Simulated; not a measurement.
# Ir4As11Co, r2SCAN +U: a self-consistent calculation at fixed positions

Program: an electronic-structure code (development build), plane waves with its own PAW datasets. The cell is a crystal's, with a point defect. It was generated, and needn't be a real material.

## Input

Lengths are in Å, energies in eV and positions fractional. Keys for the starting density, mixing and convergence are left out.

```yaml
crystal:
  lattice:
    - [-4.238638, 4.3094, 3.919103]
    - [4.51906, -4.329354, 4.219479]
    - [4.056302, 4.147018, -3.939057]
  atoms:
    - { symbol: Ir, position: [0.48418, 0.492668, 0.473434] }
    - { symbol: Ir, position: [0.97462, 0.928152, 0.456665] }
    - { symbol: Ir, position: [0.471719, 0.963567, 0.982293] }
    - { symbol: Ir, position: [0.943879, 0.445967, 0.95089] }
    - { symbol: As, position: [0.473193, 0.152447, 0.364048] }
    - { symbol: As, position: [0.777431, 0.111153, 0.614048] }
    - { symbol: As, position: [0.504813, 0.869414, 0.665587] }
    - { symbol: As, position: [0.205038, 0.878446, 0.32713] }
    - { symbol: As, position: [0.315214, 0.471706, 0.140784] }
    - { symbol: Co, position: [0.650809, 0.784835, 0.167191] }
    - { symbol: As, position: [0.654954, 0.522368, 0.855005] }
    - { symbol: As, position: [0.353001, 0.242515, 0.874717] }
    - { symbol: As, position: [0.16194, 0.354877, 0.487459] }
    - { symbol: As, position: [0.165507, 0.697327, 0.849865] }
    - { symbol: As, position: [0.835349, 0.654745, 0.522866] }
    - { symbol: As, position: [0.855387, 0.381081, 0.208699] }
kpoints:
  mp_grid: { grid: [3, 3, 3], shift: [0.5, 0.5, 0.0] }
magnetization:
  spin_polarized: false
scf:
  occupations: { method: gaussian, width: 0.0644 }
  lower_state_search: "off"
hamiltonian:
  pseudopotentials: { kind: paw }
  xc: r2scan
  hubbard:
    projectors: all-electron-ortho-atomic
    sites:
      - { species: Co, l: d, u: 7.53, j: 0.54 }
      - { species: Ir, l: d, u: 1.72, j: 0.69 }
basis:
  ecutwfc: 500
```

## Result

- Free energy: -106423.4764 eV per cell, -6651.4673 eV per atom (its zero depends on the PAW datasets)
- Energy extrapolated to zero smearing: -106423.4708 eV per cell
- Valence electrons: 250
- k-points at the start of the run: 14
- Spin: not polarised

Electrons near each atom are the smooth valence density's integral over a sphere (radii in Å: Ir 1.40, As 1.40, Co 1.39). The spheres may overlap, only waves up to 11 Å⁻¹ are summed, and the values aren't ionic charges.

| Atom | Electrons |
|---|---|
| Ir 1 | 16.88 |
| Ir 2 | 16.65 |
| Ir 3 | 16.70 |
| Ir 4 | 16.53 |
| As 5 | 14.61 |
| As 6 | 14.34 |
| As 7 | 14.45 |
| As 8 | 14.72 |
| As 9 | 14.63 |
| Co 10 | 16.87 |
| As 11 | 14.38 |
| As 12 | 14.17 |
| As 13 | 14.33 |
| As 14 | 15.01 |
| As 15 | 14.85 |
| As 16 | 14.37 |

Eigenvalues of the Hubbard occupation matrices (for one spin):

- Ir 1 5d: 0.68 0.69 0.88 0.89 0.91
- Ir 2 5d: 0.68 0.74 0.87 0.89 0.90
- Ir 3 5d: 0.68 0.77 0.83 0.88 0.91
- Ir 4 5d: 0.67 0.70 0.86 0.90 0.91
- Co 10 3d: 0.27 0.68 0.97 0.98 0.99

Long-wave Fourier components of the smooth valence density, as its integral over the cell times exp(-iG·r), in electrons:

| h k l | d, Å | Re | Im |
|---|---|---|---|
| 1 -1 0 | 6.144 | -6.95 | -5.21 |
| 0 1 0 | 6.099 | -16.6 | 9.18 |
| 0 0 1 | 5.888 | -13.1 | -7.02 |
| 0 1 -1 | 5.865 | -20.6 | 0.77 |
| 1 0 0 | 5.849 | -22.3 | 1.83 |
| 1 0 -1 | 5.704 | -9.23 | -3.52 |
| 1 -1 -1 | 4.277 | -32.9 | 12.8 |
| 1 -1 1 | 4.225 | -34.8 | -9.43 |
| 1 1 -1 | 4.062 | -23.2 | -19.2 |
| 1 -2 0 | 3.592 | -25.5 | -3.03 |
| 1 -2 1 | 3.527 | -25.3 | 1.77 |
| 0 1 1 | 3.484 | -20.1 | 0.15 |
| 0 2 -1 | 3.470 | -25.8 | 9.23 |
| 2 -1 0 | 3.439 | -16.8 | -5.42 |

This state isn't known to be the ground state.
